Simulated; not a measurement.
# Ga2LuNi, r2SCAN: a self-consistent calculation at fixed positions

Program: an electronic-structure code (development build), plane waves with its own PAW datasets. The cell is a known structure type with other elements put in, then strained and with its atoms displaced. It was generated, and needn't be a real material.

## Input

Lengths are in Å, energies in eV and positions fractional. Keys for the starting density, mixing and convergence are left out.

```yaml
crystal:
  lattice:
    - [-0.012623, 2.992183, 2.996416]
    - [3.00534, -0.020061, 3.003854]
    - [3.010331, 3.004611, -0.025051]
  atoms:
    - { symbol: Ga, position: [0.215665, 0.284674, 0.249107] }
    - { symbol: Ga, position: [0.726732, 0.732559, 0.770707] }
    - { symbol: Lu, position: [0.506929, 0.504123, 0.512428] }
    - { symbol: Ni, position: [0.995308, 0.022327, 0.975732] }
kpoints:
  mp_grid: { grid: [5, 5, 5], shift: [0.5, 0.5, 0.0] }
magnetization:
  spin_polarized: false
scf:
  occupations: { method: cold, width: 0.2962 }
  lower_state_search: "off"
hamiltonian:
  pseudopotentials: { kind: paw }
  xc: r2scan
basis:
  ecutwfc: 500
```

## Result

- Free energy: -28169.9621 eV per cell, -7042.4905 eV per atom (its zero depends on the PAW datasets)
- Energy extrapolated to zero smearing: -28169.9586 eV per cell
- Valence electrons: 69
- k-points at the start of the run: 63
- Spin: not polarised

Electrons near each atom are the smooth valence density's integral over a sphere (radii in Å: Ga 1.40, Lu 1.40, Ni 1.38). The spheres may overlap, only waves up to 11 Å⁻¹ are summed, and the values aren't ionic charges.

| Atom | Electrons |
|---|---|
| Ga 1 | 12.61 |
| Ga 2 | 12.61 |
| Lu 3 | 23.54 |
| Ni 4 | 17.96 |

Long-wave Fourier components of the smooth valence density, as its integral over the cell times exp(-iG·r), in electrons:

| h k l | d, Å | Re | Im |
|---|---|---|---|
| 0 0 1 | 3.494 | -2.88 | 3.62 |
| 0 1 0 | 3.486 | -7.41 | -1.40 |
| 1 0 0 | 3.475 | -3.38 | 1.39 |
| 1 1 1 | 3.455 | -2.66 | 3.45 |
| 0 1 1 | 3.014 | 12.8 | 0.48 |
| 1 1 0 | 3.013 | 12.9 | -5.03 |
| 1 0 1 | 3.008 | 12.6 | -1.80 |
| 0 1 -1 | 2.140 | 38.1 | -2.40 |
| 1 0 -1 | 2.137 | 38.4 | 2.61 |
| 1 -1 0 | 2.132 | 38.0 | 4.96 |
| 1 1 2 | 2.127 | 38.2 | -0.78 |
| 1 2 1 | 2.124 | 38.1 | -3.22 |
| 2 1 1 | 2.117 | 37.9 | 1.81 |
| 1 1 -1 | 1.824 | -4.50 | -3.08 |

This state isn't known to be the ground state.
